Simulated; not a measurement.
# Cd2O2Cl2H2, PBE: a self-consistent calculation at fixed positions

Program: an electronic-structure code (development build), plane waves with its own PAW datasets. The cell is strained, with displaced atoms. It was generated, and needn't be a real material.

## Input

Lengths are in Å, energies in eV and positions fractional. Keys for the starting density, mixing and convergence are left out.

```yaml
crystal:
  lattice:
    - [3.608842, 0.000999, -0.00614]
    - [-1.803556, 3.124945, -0.000502]
    - [-0.017141, -0.011514, 10.046942]
  atoms:
    - { symbol: Cd, position: [0.325648, 0.708292, 0.007477] }
    - { symbol: Cd, position: [0.645051, 0.337735, 0.514212] }
    - { symbol: O, position: [0.977845, 0.031759, 0.090021] }
    - { symbol: O, position: [0.008576, 0.028321, 0.590917] }
    - { symbol: Cl, position: [0.305658, 0.654145, 0.352601] }
    - { symbol: Cl, position: [0.6947, 0.343345, 0.842213] }
    - { symbol: H, position: [0.009168, 0.034218, 0.176878] }
    - { symbol: H, position: [0.014724, 0.019671, 0.665179] }
kpoints:
  mp_grid: { grid: [6, 6, 2], shift: [0.0, 0.0, 0.0] }
magnetization:
  spin_polarized: false
scf:
  occupations: { method: fermi_dirac }
  lower_state_search: "off"
hamiltonian:
  pseudopotentials: { kind: paw }
  xc: pbe
basis:
  ecutwfc: 420
```

## Result

- Free energy: -19835.5745 eV per cell, -2479.4468 eV per atom (its zero depends on the PAW datasets)
- Energy extrapolated to zero smearing: -19835.5745 eV per cell
- Valence electrons: 68
- k-points at the start of the run: 40
- Spin: not polarised

Electrons near each atom are the smooth valence density's integral over a sphere (radii in Å: Cd 1.40, O 0.95, Cl 1.28, H 0.66). The spheres may overlap, only waves up to 11 Å⁻¹ are summed, and the values aren't ionic charges.

| Atom | Electrons |
|---|---|
| Cd 1 | 18.72 |
| Cd 2 | 18.76 |
| O 3 | 5.93 |
| O 4 | 6.09 |
| Cl 5 | 6.27 |
| Cl 6 | 6.26 |
| H 7 | 1.32 |
| H 8 | 1.85 |

Long-wave Fourier components of the smooth valence density, as its integral over the cell times exp(-iG·r), in electrons:

| h k l | d, Å | Re | Im |
|---|---|---|---|
| 0 0 1 | 10.047 | -0.35 | 1.05 |
| 0 0 2 | 5.023 | 33.6 | -5.41 |
| 0 0 3 | 3.349 | 0.25 | 1.16 |
| 1 0 0 | 3.126 | -6.99 | -1.04 |
| 0 1 0 | 3.125 | -4.80 | -0.39 |
| 1 -1 0 | 3.125 | -9.40 | -1.37 |
| 1 0 -1 | 2.988 | 8.45 | -17.5 |
| 0 1 -1 | 2.986 | -2.69 | 21.3 |
| 1 -1 -1 | 2.985 | -12.1 | 19.0 |
| 0 1 1 | 2.982 | 9.86 | 20.4 |
| 1 -1 1 | 2.982 | 1.35 | 19.1 |
| 1 0 1 | 2.982 | -4.35 | -18.3 |
| 1 0 -2 | 2.659 | -10.5 | 6.86 |
| 0 1 -2 | 2.656 | -3.12 | 11.1 |

This state isn't known to be the ground state.
